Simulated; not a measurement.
# Sn4Ni4Th4, PBE: a self-consistent calculation at fixed positions

Program: an electronic-structure code (development build), plane waves with its own PAW datasets. The cell is strained, with displaced atoms. It was generated, and needn't be a real material.

## Input

Lengths are in Å, energies in eV and positions fractional. Keys for the starting density, mixing and convergence are left out.

```yaml
crystal:
  lattice:
    - [-3.294162, 3.271551, 6.47133]
    - [3.321418, -3.355861, 6.527113]
    - [3.142638, 3.148554, -0.014263]
  atoms:
    - { symbol: Sn, position: [0.005188, 0.98745, 0.973568] }
    - { symbol: Sn, position: [0.994749, 0.493697, 0.513842] }
    - { symbol: Sn, position: [0.515646, 0.006226, 0.513671] }
    - { symbol: Sn, position: [0.504179, 0.500455, 0.006435] }
    - { symbol: Ni, position: [0.138062, 0.118288, 0.496478] }
    - { symbol: Ni, position: [0.138304, 0.614686, 0.998227] }
    - { symbol: Ni, position: [0.622033, 0.122078, 0.006058] }
    - { symbol: Ni, position: [0.632291, 0.606556, 0.487272] }
    - { symbol: Th, position: [0.254871, 0.255666, 0.006405] }
    - { symbol: Th, position: [0.244632, 0.762219, 0.495146] }
    - { symbol: Th, position: [0.751039, 0.252442, 0.487141] }
    - { symbol: Th, position: [0.761185, 0.743711, 0.023356] }
kpoints:
  mp_grid: { grid: [3, 3, 4], shift: [0.5, 0.5, 0.5] }
magnetization:
  spin_polarized: false
scf:
  occupations: { method: fermi_dirac }
  lower_state_search: "off"
hamiltonian:
  pseudopotentials: { kind: paw }
  xc: pbe
basis:
  ecutwfc: 420
```

## Result

- Free energy: -100397.8685 eV per cell, -8366.4890 eV per atom (its zero depends on the PAW datasets)
- Energy extrapolated to zero smearing: -100397.8420 eV per cell
- Valence electrons: 176
- k-points at the start of the run: 18
- Spin: not polarised

Electrons near each atom are the smooth valence density's integral over a sphere (radii in Å: Sn 1.40, Ni 1.38, Th 1.40). The spheres may overlap, only waves up to 11 Å⁻¹ are summed, and the values aren't ionic charges.

| Atom | Electrons |
|---|---|
| Sn 1 | 12.46 |
| Sn 2 | 12.47 |
| Sn 3 | 12.47 |
| Sn 4 | 12.48 |
| Ni 5 | 17.82 |
| Ni 6 | 17.85 |
| Ni 7 | 17.87 |
| Ni 8 | 17.86 |
| Th 9 | 8.65 |
| Th 10 | 8.65 |
| Th 11 | 8.66 |
| Th 12 | 8.62 |

Long-wave Fourier components of the smooth valence density, as its integral over the cell times exp(-iG·r), in electrons:

| h k l | d, Å | Re | Im |
|---|---|---|---|
| 0 1 0 | 7.641 | -1.54 | -1.55 |
| 1 0 0 | 7.554 | -0.92 | -0.04 |
| 1 1 0 | 6.499 | 0.34 | 1.34 |
| 1 -1 0 | 4.682 | -0.20 | -4.60 |
| 0 0 1 | 4.449 | -0.10 | -0.93 |
| 1 2 0 | 3.950 | -1.07 | 6.26 |
| 2 1 0 | 3.914 | 0.05 | -2.77 |
| 0 1 -1 | 3.853 | -1.03 | -0.35 |
| 1 0 -1 | 3.837 | -2.95 | -5.19 |
| 0 1 1 | 3.836 | -0.48 | 4.07 |
| 1 0 1 | 3.829 | 1.12 | 1.02 |
| 0 2 0 | 3.821 | 23.5 | -57.3 |
| 2 0 0 | 3.777 | 10.4 | -61.3 |
| 1 1 -1 | 3.682 | 16.8 | 60.0 |

This state isn't known to be the ground state.
